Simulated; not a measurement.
# B4Fe2, PBEsol +U with spin-orbit coupling: a self-consistent calculation at fixed positions

Program: an electronic-structure code (development build), plane waves with its own PAW datasets. The cell is a known structure type with other elements put in, at an estimated volume. It was generated, and needn't be a real material.

## Input

Lengths are in Å, energies in eV and positions fractional. Keys for the starting density, mixing and convergence are left out.

```yaml
crystal:
  lattice:
    - [2.95264968, 0.0, 3.05206609]
    - [-1.47632484, 2.55707421, 0.0]
    - [2.95264968, 0.0, -3.05206609]
  atoms:
    - { symbol: B, position: [0.41665, 0.6667, 0.91665] }
    - { symbol: B, position: [0.91665, 0.6667, 0.41665] }
    - { symbol: B, position: [0.0833, 0.3333, 0.5833] }
    - { symbol: B, position: [0.5833, 0.3333, 0.0833] }
    - { symbol: Fe, position: [0.0, 0.0, 0.0], spin: 4, spin_axis: [0.6953, 0.0, 0.71872] }
    - { symbol: Fe, position: [0.5, 0.0, 0.5], spin: 4, spin_axis: [0.6953, 0.0, 0.71872] }
kpoints:
  mp_grid: { grid: [5, 7, 5], shift: [0.0, 0.5, 0.0] }
magnetization:
  noncollinear: true
  spin_orbit: true
scf:
  occupations: { method: fermi_dirac, width: 0.069 }
hamiltonian:
  pseudopotentials: { kind: paw_fr }
  xc: pbesol
  hubbard:
    projectors: all-electron-ortho-atomic
    sites: [{ species: Fe, l: d, u_eff: 3.33 }]
basis:
  ecutwfc: 420
```

## Result

- Free energy: -9504.0584 eV per cell, -1584.0097 eV per atom (its zero depends on the PAW datasets)
- Energy extrapolated to zero smearing: -9504.0417 eV per cell
- Valence electrons: 44
- k-points at the start of the run: 175 (the crystal's symmetry wasn't imposed)
- Spin: spinor wavefunctions
- Total spin moment of the cell: about (0.0, 0.0, 6.3) μB

Electrons near each atom are the smooth valence density's integral over a sphere (radii in Å: B 1.15, Fe 1.40). The spheres may overlap, only waves up to 11 Å⁻¹ are summed, and the values aren't ionic charges. The spin moments are the program's own, under a smooth weight round each atom that overlaps its neighbours', so an atom can show some of a neighbour's spin and they needn't add up to the total.

| Atom | Electrons | Spin moment (x, y, z), μB |
|---|---|---|
| B 1 | 3.57 | 0.00, 0.00, 0.31 |
| B 2 | 3.57 | 0.00, 0.00, 0.31 |
| B 3 | 3.57 | 0.00, 0.00, 0.31 |
| B 4 | 3.57 | 0.00, 0.00, 0.31 |
| Fe 5 | 16.11 | 0.69, 0.14, 2.83 |
| Fe 6 | 16.11 | -0.70, -0.12, 2.83 |

Eigenvalues of the Hubbard occupation matrices (spin and orbital together):

- Fe 5 3d: 0.22 0.36 0.36 0.39 0.41 0.94 0.95 0.95 0.96 0.99
- Fe 6 3d: 0.22 0.36 0.36 0.39 0.41 0.94 0.95 0.95 0.96 0.99

Long-wave Fourier components of the smooth valence density, as its integral over the cell times exp(-iG·r), in electrons:

| h k l | d, Å | Re | Im |
|---|---|---|---|
| 1 0 -1 | 3.052 | 17.1 | 0.00 |
| 0 1 0 | 2.557 | 18.4 | 0.00 |
| 1 0 1 | 2.557 | 18.4 | 0.00 |
| 1 -1 1 | 2.557 | 18.4 | 0.00 |
| 1 1 -1 | 1.960 | 17.5 | 0.00 |
| 1 -1 -1 | 1.960 | 17.5 | 0.00 |
| 0 0 2 | 1.960 | 17.5 | 0.00 |
| 0 1 -2 | 1.960 | 17.5 | 0.00 |
| 2 0 0 | 1.960 | 17.5 | 0.00 |
| 2 -1 0 | 1.960 | 17.5 | 0.00 |
| 2 0 -2 | 1.526 | 12.9 | 0.00 |
| 1 1 1 | 1.476 | 11.6 | 0.00 |
| 1 -2 1 | 1.476 | 11.5 | 0.00 |
| 2 -1 2 | 1.476 | 11.6 | 0.00 |

This state isn't known to be the ground state.
